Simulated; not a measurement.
# Ti2Cl2O2, a composed functional: a self-consistent calculation at fixed positions

Program: an electronic-structure code (development build), plane waves with its own PAW datasets. The cell is disordered. It was generated, and needn't be a real material.

## Input

Lengths are in Å, energies in eV and positions fractional. Keys for the starting density, mixing and convergence are left out.

```yaml
crystal:
  lattice:
    - [4.322467, 0.125614, 0.019441]
    - [-0.093909, 5.522142, 0.239534]
    - [0.936638, 0.823652, 4.607056]
  atoms:
    - { symbol: Ti, position: [0.955671, 0.638553, 0.624603] }
    - { symbol: Ti, position: [0.379015, 0.859645, 6.0e-06] }
    - { symbol: Cl, position: [0.821634, 0.091329, 0.226536] }
    - { symbol: Cl, position: [0.946557, 0.12912, 0.692046] }
    - { symbol: O, position: [0.988775, 0.47429, 0.161558] }
    - { symbol: O, position: [0.310068, 0.332274, 0.898404] }
kpoints:
  mp_grid: { grid: [4, 4, 4], shift: [0.5, 0.0, 0.5] }
magnetization:
  spin_polarized: false
scf:
  occupations: { method: fermi_dirac }
  lower_state_search: "off"
hamiltonian:
  pseudopotentials: { kind: paw }
  xc:
    exchange: { pbe: { weight: 1.0, kappa: 0.886, mu: 0.1562 } }
    correlation: { pbe: { weight: 1.0, beta: 0.0871 } }
basis:
  ecutwfc: 420
```

## Result

- Free energy: -8200.5113 eV per cell, -1366.7519 eV per atom (its zero depends on the PAW datasets)
- Energy extrapolated to zero smearing: -8200.3638 eV per cell
- Valence electrons: 50
- k-points at the start of the run: 32
- Spin: not polarised

Electrons near each atom are the smooth valence density's integral over a sphere (radii in Å: Ti 1.40, Cl 1.28, O 0.95). The spheres may overlap, only waves up to 11 Å⁻¹ are summed, and the values aren't ionic charges.

| Atom | Electrons |
|---|---|
| Ti 1 | 10.34 |
| Ti 2 | 10.35 |
| Cl 3 | 6.20 |
| Cl 4 | 6.20 |
| O 5 | 5.35 |
| O 6 | 5.33 |

Long-wave Fourier components of the smooth valence density, as its integral over the cell times exp(-iG·r), in electrons:

| h k l | d, Å | Re | Im |
|---|---|---|---|
| 0 1 0 | 5.401 | 0.32 | 2.40 |
| 0 0 1 | 4.564 | 8.62 | 4.85 |
| 1 0 0 | 4.230 | 11.9 | -2.15 |
| 0 1 1 | 3.922 | 2.07 | -3.20 |
| 1 0 1 | 3.484 | -7.41 | -8.20 |
| 1 -1 0 | 3.384 | -9.77 | 2.41 |
| 1 1 0 | 3.279 | -6.47 | -0.42 |
| 0 1 -1 | 3.169 | 5.34 | 0.46 |
| 1 1 1 | 3.127 | -2.78 | -9.48 |
| 1 0 -1 | 2.824 | -12.5 | -10.4 |
| 1 -1 1 | 2.762 | 0.53 | 10.7 |
| 0 2 0 | 2.700 | 0.46 | -0.80 |
| 1 -1 -1 | 2.677 | -8.38 | -0.36 |
| 0 2 1 | 2.577 | 3.72 | 8.19 |

This state isn't known to be the ground state.
